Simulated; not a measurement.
# Cu5Y, HSE06: a self-consistent calculation at fixed positions

Program: an electronic-structure code (development build), plane waves with its own PAW datasets. The cell is a known structure type with other elements put in, at an estimated volume. It was generated, and needn't be a real material.

## Input

Lengths are in Å, energies in eV and positions fractional. Keys for the starting density, mixing and convergence are left out.

```yaml
crystal:
  lattice:
    - [2.544138, 4.406572, 0.0]
    - [-2.544138, 4.406572, 0.0]
    - [0.0, 0.0, 4.241971]
  atoms:
    - { symbol: Cu, position: [0.5, 0.5, 0.5], spin: 1.0 }
    - { symbol: Cu, position: [0.5, 0.0, 0.5], spin: 1.0 }
    - { symbol: Cu, position: [0.0, 0.5, 0.5], spin: 1.0 }
    - { symbol: "Y", position: [0.0, 0.0, 0.0] }
    - { symbol: Cu, position: [0.3333, 0.3334, 0.0], spin: 1.0 }
    - { symbol: Cu, position: [0.6666, 0.6667, 0.0], spin: 1.0 }
kpoints:
  mp_grid: { grid: [2, 2, 3], shift: [0, 0, 0] }
magnetization:
  spin_polarized: true
scf:
  occupations: { method: fermi_dirac }
hamiltonian:
  pseudopotentials: { kind: paw }
  xc: hse06
basis:
  ecutwfc: 420
```

## Result

The hybrid ran on the mesh above. Its free energy and density were then corrected to a 4×4×4 mesh, by adding the change that a PBE run showed between the two meshes.

- Free energy: -36972.8260 eV per cell, -6162.1377 eV per atom (its zero depends on the PAW datasets)
- Valence electrons: 106
- k-points at the start of the run: 6
- Spin: collinear, with every site's spin moment under 0.01 μB

Electrons near each atom are the smooth valence density's integral over a sphere (radii in Å: Cu 1.40, Y 1.40). The spheres may overlap, only waves up to 11 Å⁻¹ are summed, and the values aren't ionic charges.

| Atom | Electrons |
|---|---|
| Cu 1 | 18.67 |
| Cu 2 | 18.68 |
| Cu 3 | 18.68 |
| Y 4 | 8.74 |
| Cu 5 | 18.65 |
| Cu 6 | 18.65 |

Long-wave Fourier components of the smooth valence density, as its integral over the cell times exp(-iG·r), in electrons:

| h k l | d, Å | Re | Im |
|---|---|---|---|
| 0 1 0 | 4.407 | -26.0 | 0.01 |
| 1 0 0 | 4.407 | -26.0 | -0.01 |
| 1 1 0 | 4.407 | -26.0 | 0.00 |
| 0 0 1 | 4.242 | -9.27 | 0.00 |
| 0 1 1 | 3.056 | 5.28 | 0.00 |
| 0 1 -1 | 3.056 | 5.28 | 0.00 |
| 1 0 1 | 3.056 | 5.28 | 0.00 |
| 1 0 -1 | 3.056 | 5.28 | 0.00 |
| 1 1 1 | 3.056 | 5.29 | 0.00 |
| 1 1 -1 | 3.056 | 5.29 | 0.00 |
| 1 -1 0 | 2.544 | 17.5 | 0.02 |
| 1 2 0 | 2.544 | 17.5 | -0.01 |
| 2 1 0 | 2.544 | 17.5 | 0.01 |
| 0 2 0 | 2.203 | 28.0 | 0.01 |

This state isn't known to be the ground state.
